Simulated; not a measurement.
# Sn8, PBE: a self-consistent calculation at fixed positions

Program: an electronic-structure code (development build), plane waves with its own PAW datasets. The cell is strained, with displaced atoms. It was generated, and needn't be a real material.

## Input

Lengths are in Å, energies in eV and positions fractional. Keys for the starting density, mixing and convergence are left out.

```yaml
crystal:
  lattice:
    - [-3.040869, 2.814625, 4.752401]
    - [5.86796, -5.914227, 3.211744]
    - [3.032472, 3.002161, -1.703776]
  atoms:
    - { symbol: Sn, position: [0.976047, 0.013563, 0.963052] }
    - { symbol: Sn, position: [0.966718, 0.49695, 0.009106] }
    - { symbol: Sn, position: [0.513931, 0.747946, 0.967807] }
    - { symbol: Sn, position: [0.465741, 0.26716, 0.977476] }
    - { symbol: Sn, position: [0.324555, 0.417861, 0.470409] }
    - { symbol: Sn, position: [0.345766, 0.945681, 0.538898] }
    - { symbol: Sn, position: [0.89688, 0.196078, 0.459727] }
    - { symbol: Sn, position: [0.934703, 0.679733, 0.526125] }
kpoints:
  mp_grid: { grid: [4, 3, 4], shift: [0.5, 0.0, 0.0] }
magnetization:
  spin_polarized: false
scf:
  occupations: { method: fermi_dirac }
  lower_state_search: "off"
hamiltonian:
  pseudopotentials: { kind: paw }
  xc: pbe
basis:
  ecutwfc: 420
```

## Result

- Free energy: -48192.3804 eV per cell, -6024.0476 eV per atom (its zero depends on the PAW datasets)
- Energy extrapolated to zero smearing: -48192.3131 eV per cell
- Valence electrons: 112
- k-points at the start of the run: 24
- Spin: not polarised

Electrons near each atom are the smooth valence density's integral over a sphere (radii in Å: Sn 1.40). The spheres may overlap, only waves up to 11 Å⁻¹ are summed, and the values aren't ionic charges.

| Atom | Electrons |
|---|---|
| Sn 1 | 12.20 |
| Sn 2 | 12.24 |
| Sn 3 | 12.12 |
| Sn 4 | 12.23 |
| Sn 5 | 12.30 |
| Sn 6 | 12.18 |
| Sn 7 | 12.26 |
| Sn 8 | 12.25 |

Long-wave Fourier components of the smooth valence density, as its integral over the cell times exp(-iG·r), in electrons:

| h k l | d, Å | Re | Im |
|---|---|---|---|
| 0 1 0 | 8.092 | -1.87 | -3.79 |
| 1 -1 0 | 5.751 | 1.12 | 0.12 |
| 1 0 0 | 5.488 | 7.98 | -5.56 |
| 0 1 -1 | 4.227 | 5.06 | -4.43 |
| 0 0 1 | 4.218 | 0.30 | 4.98 |
| 1 0 -1 | 4.195 | -8.19 | 12.3 |
| 1 -2 0 | 4.159 | -0.13 | 9.41 |
| 0 2 0 | 4.046 | -1.18 | 1.49 |
| 1 1 0 | 3.872 | -3.73 | -0.20 |
| 1 -1 -1 | 3.796 | 1.48 | 0.92 |
| 1 1 -1 | 3.656 | -1.48 | -1.75 |
| 0 2 -1 | 3.405 | 1.30 | -0.37 |
| 0 1 1 | 3.390 | -6.30 | 5.17 |
| 1 -1 1 | 3.108 | 9.91 | 1.87 |

This state isn't known to be the ground state.
